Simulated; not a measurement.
# SrFe2As2, PBEsol with spin-orbit coupling: a self-consistent calculation at fixed positions

Program: an electronic-structure code (development build), plane waves with its own PAW datasets. The cell is strained, with displaced atoms. It was generated, and needn't be a real material.

## Input

Lengths are in Å, energies in eV and positions fractional. Keys for the starting density, mixing and convergence are left out.

```yaml
crystal:
  lattice:
    - [-2.699593, 2.662615, 0.009387]
    - [-0.010417, 2.673002, 5.937703]
    - [2.691277, 2.654206, 0.003708]
  atoms:
    - { symbol: Sr, position: [0.99048, 0.031046, 0.006256] }
    - { symbol: Fe, position: [0.779408, 0.527512, 0.215294], spin: 4, spin_axis: [-0.71196, 0.70221, 0.00248] }
    - { symbol: Fe, position: [0.223493, 0.473105, 0.747659], spin: 4, spin_axis: [-0.71196, 0.70221, 0.00248] }
    - { symbol: As, position: [0.577115, 0.711871, 0.704194] }
    - { symbol: As, position: [0.367004, 0.265895, 0.368821] }
kpoints:
  mp_grid: { grid: [5, 3, 5], shift: [0.5, 0.0, 0.0] }
magnetization:
  noncollinear: true
  spin_orbit: true
scf:
  occupations: { method: fermi_dirac }
hamiltonian:
  pseudopotentials: { kind: paw_fr }
  xc: pbesol
basis:
  ecutwfc: 420
```

## Result

- Free energy: -22018.5093 eV per cell, -4403.7019 eV per atom (its zero depends on the PAW datasets)
- Energy extrapolated to zero smearing: -22018.4342 eV per cell
- Valence electrons: 72
- k-points at the start of the run: 75
- Spin: spinor wavefunctions
- Total spin moment of the cell: about (-0.8, 0.5, 0.2) μB

Electrons near each atom are the smooth valence density's integral over a sphere (radii in Å: Sr 1.40, Fe 1.40, As 1.40). The spheres may overlap, only waves up to 11 Å⁻¹ are summed, and the values aren't ionic charges. The spin moments are the program's own, under a smooth weight round each atom that overlaps its neighbours', so an atom can show some of a neighbour's spin and they needn't add up to the total.

| Atom | Electrons | Spin moment (x, y, z), μB |
|---|---|---|
| Sr 1 | 8.17 | 0.00, 0.00, 0.00 |
| Fe 2 | 16.47 | -0.76, 0.42, 0.18 |
| Fe 3 | 16.26 | -0.06, 0.08, 0.03 |
| As 4 | 14.84 | -0.02, 0.01, 0.00 |
| As 5 | 14.59 | 0.00, 0.00, 0.00 |

Long-wave Fourier components of the smooth valence density, as its integral over the cell times exp(-iG·r), in electrons:

| h k l | d, Å | Re | Im |
|---|---|---|---|
| 0 1 0 | 5.931 | -25.5 | -1.80 |
| 1 1 0 | 3.617 | -13.3 | -3.24 |
| 1 0 0 | 3.606 | -7.42 | -2.82 |
| 0 1 1 | 3.603 | -9.91 | 1.63 |
| 0 0 1 | 3.599 | -2.58 | 2.58 |
| 0 2 0 | 2.966 | 6.87 | -4.47 |
| 1 2 0 | 2.743 | 31.7 | 4.10 |
| 0 2 1 | 2.735 | 12.7 | -3.57 |
| 1 -1 0 | 2.730 | 17.6 | 2.47 |
| 0 1 -1 | 2.729 | 15.0 | 5.34 |
| 1 0 -1 | 2.695 | -0.60 | 9.87 |
| 1 1 1 | 2.658 | 1.86 | -2.58 |
| 1 1 -1 | 2.456 | 13.2 | -6.92 |
| 1 -1 -1 | 2.452 | 26.8 | -0.24 |

This state isn't known to be the ground state.
